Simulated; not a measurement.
# C4N8Hg4, r2SCAN: a self-consistent calculation at fixed positions

Program: an electronic-structure code (development build), plane waves with its own PAW datasets. The cell is a slab in vacuum. It was generated, and needn't be a real material.

## Input

Lengths are in Å, energies in eV and positions fractional. Keys for the starting density, mixing and convergence are left out.

```yaml
crystal:
  lattice:
    - [5.638121, 0.0, 0.0]
    - [-2.449595, 6.623637, 0.0]
    - [0.0, 0.0, 22.52811462]
  atoms:
    - { symbol: C, position: [0.417078, 0.217562, 0.37956272] }
    - { symbol: C, position: [0.580415, 0.263511, 0.53227639] }
    - { symbol: C, position: [0.592525, 0.757969, 0.62033917] }
    - { symbol: C, position: [0.42172, 0.719238, 0.4635099] }
    - { symbol: "N", position: [0.186681, 0.215842, 0.38261433] }
    - { symbol: "N", position: [0.84428, 0.28871, 0.52993544] }
    - { symbol: "N", position: [0.852896, 0.783729, 0.62269368] }
    - { symbol: "N", position: [0.219141, 0.717114, 0.45886868] }
    - { symbol: "N", position: [0.674728, 0.309148, 0.38052463] }
    - { symbol: "N", position: [0.351522, 0.191592, 0.5391485] }
    - { symbol: "N", position: [0.35385, 0.689311, 0.61715516] }
    - { symbol: "N", position: [0.641233, 0.815138, 0.45738913] }
    - { symbol: Hg, position: [0.002258, 0.748025, 0.37730632] }
    - { symbol: Hg, position: [0.984625, 0.718181, 0.54000432] }
    - { symbol: Hg, position: [0.025625, 0.245785, 0.61002544] }
    - { symbol: Hg, position: [0.025763, 0.26722, 0.45282847] }
kpoints:
  mp_grid: { grid: [4, 3, 1], shift: [0.5, 0.0, 0.0] }
magnetization:
  spin_polarized: false
scf:
  occupations: { method: fermi_dirac, width: 0.0145 }
  lower_state_search: "off"
hamiltonian:
  pseudopotentials: { kind: paw }
  xc: r2scan
efield:
  axis: 3
  dipole_correction: true
basis:
  ecutwfc: 500
```

## Result

- Free energy: -59379.7328 eV per cell, -3711.2333 eV per atom (its zero depends on the PAW datasets)
- Energy extrapolated to zero smearing: -59379.7326 eV per cell
- Valence electrons: 136
- k-points at the start of the run: 6
- Spin: not polarised

Electrons near each atom are the smooth valence density's integral over a sphere (radii in Å: C 1.06, N 1.02, Hg 1.40). The spheres may overlap, only waves up to 11 Å⁻¹ are summed, and the values aren't ionic charges.

| Atom | Electrons |
|---|---|
| C 1 | 4.56 |
| C 2 | 4.65 |
| C 3 | 4.56 |
| C 4 | 5.68 |
| N 5 | 5.21 |
| N 6 | 5.03 |
| N 7 | 4.85 |
| N 8 | 5.48 |
| N 9 | 4.84 |
| N 10 | 5.17 |
| N 11 | 5.05 |
| N 12 | 5.22 |
| Hg 13 | 18.36 |
| Hg 14 | 18.49 |
| Hg 15 | 18.39 |
| Hg 16 | 18.80 |

Long-wave Fourier components of the smooth valence density, as the integral over the cell of the density times exp(-iG·r), in electrons:

| h k l | d, Å | Re | Im |
|---|---|---|---|
| 0 0 1 | 22.528 | -115 | -2.52 |
| 0 0 2 | 11.264 | 62.9 | 2.81 |
| 0 0 3 | 7.509 | -7.03 | -0.57 |
| 0 1 0 | 6.624 | -5.25 | -0.14 |
| 0 1 1 | 6.355 | 7.77 | 0.89 |
| 0 1 -1 | 6.355 | 2.15 | 1.22 |
| 0 1 2 | 5.710 | -7.26 | -2.32 |
| 0 1 -2 | 5.710 | -1.06 | -3.14 |
| 0 0 4 | 5.632 | -27.3 | -2.33 |
| 1 0 0 | 5.288 | 53.3 | -4.65 |
| 1 0 1 | 5.148 | -47.4 | 2.89 |
| 1 0 -1 | 5.148 | -42.3 | 5.00 |
| 1 -1 0 | 5.080 | 1.17 | 0.81 |
| 0 1 3 | 4.967 | 2.88 | 2.15 |

This state isn't known to be the ground state.
